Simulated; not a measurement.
# Fe2Rh6C2, a composed functional: a self-consistent calculation at fixed positions

Program: an electronic-structure code (development build), plane waves with its own PAW datasets. The cell is a known structure type with other elements put in, then strained and with its atoms displaced. It was generated, and needn't be a real material.

## Input

Lengths are in Å, energies in eV and positions fractional. Keys for the starting density, mixing and convergence are left out.

```yaml
crystal:
  lattice:
    - [0.075258, 5.136429, -0.009866]
    - [5.224654, 0.075258, -0.164422]
    - [2.773242, 2.613241, -3.832835]
  atoms:
    - { symbol: Fe, position: [0.745269, 0.256432, 0.487513] }
    - { symbol: Fe, position: [0.250457, 0.736325, 0.502753] }
    - { symbol: Rh, position: [0.691444, 0.1835, 0.021997] }
    - { symbol: Rh, position: [0.198687, 0.298821, 0.99785] }
    - { symbol: Rh, position: [0.277573, 0.774775, 0.024365] }
    - { symbol: Rh, position: [0.801864, 0.714732, 0.984827] }
    - { symbol: C, position: [0.991746, 0.013188, 0.999628] }
    - { symbol: C, position: [0.497588, 0.494345, 0.001186] }
    - { symbol: Rh, position: [0.222829, 0.244485, 0.514521] }
    - { symbol: Rh, position: [0.74905, 0.738351, 0.510311] }
kpoints:
  mp_grid: { grid: [4, 4, 5], shift: [0.5, 0.5, 0.5] }
magnetization:
  spin_polarized: false
scf:
  occupations: { method: fermi_dirac }
  lower_state_search: "off"
hamiltonian:
  pseudopotentials: { kind: paw }
  xc: { exchange: r2scan, correlation: pbe }
basis:
  ecutwfc: 500
```

## Result

- Free energy: -47951.5093 eV per cell, -4795.1509 eV per atom (its zero depends on the PAW datasets)
- Energy extrapolated to zero smearing: -47951.2834 eV per cell
- Valence electrons: 142
- k-points at the start of the run: 40
- Spin: not polarised

Electrons near each atom are the smooth valence density's integral over a sphere (radii in Å: Fe 1.40, Rh 1.40, C 1.06). The spheres may overlap, only waves up to 11 Å⁻¹ are summed, and the values aren't ionic charges.

| Atom | Electrons |
|---|---|
| Fe 1 | 16.25 |
| Fe 2 | 16.47 |
| Rh 3 | 17.69 |
| Rh 4 | 17.50 |
| Rh 5 | 17.47 |
| Rh 6 | 17.38 |
| C 7 | 5.25 |
| C 8 | 5.07 |
| Rh 9 | 17.45 |
| Rh 10 | 17.43 |

Long-wave Fourier components of the smooth valence density, as its integral over the cell times exp(-iG·r), in electrons:

| h k l | d, Å | Re | Im |
|---|---|---|---|
| 0 1 1 | 4.413 | 1.01 | -0.53 |
| 1 0 1 | 4.238 | 0.00 | 0.94 |
| 1 0 0 | 4.228 | 3.15 | -0.40 |
| 0 1 0 | 4.154 | -1.68 | 0.86 |
| 0 0 1 | 3.740 | 4.68 | -1.10 |
| 1 1 1 | 3.713 | 0.94 | 1.42 |
| 1 -1 0 | 3.607 | 0.47 | 3.06 |
| 1 1 2 | 2.700 | 2.91 | 0.10 |
| 1 -1 -1 | 2.654 | 2.77 | -5.11 |
| 0 2 1 | 2.607 | 12.1 | 0.58 |
| 1 1 0 | 2.574 | 3.12 | 2.51 |
| 2 0 1 | 2.567 | 11.8 | 1.70 |
| 1 -1 1 | 2.543 | 3.55 | 6.26 |
| 0 1 2 | 2.308 | -0.84 | -1.17 |

This state isn't known to be the ground state.
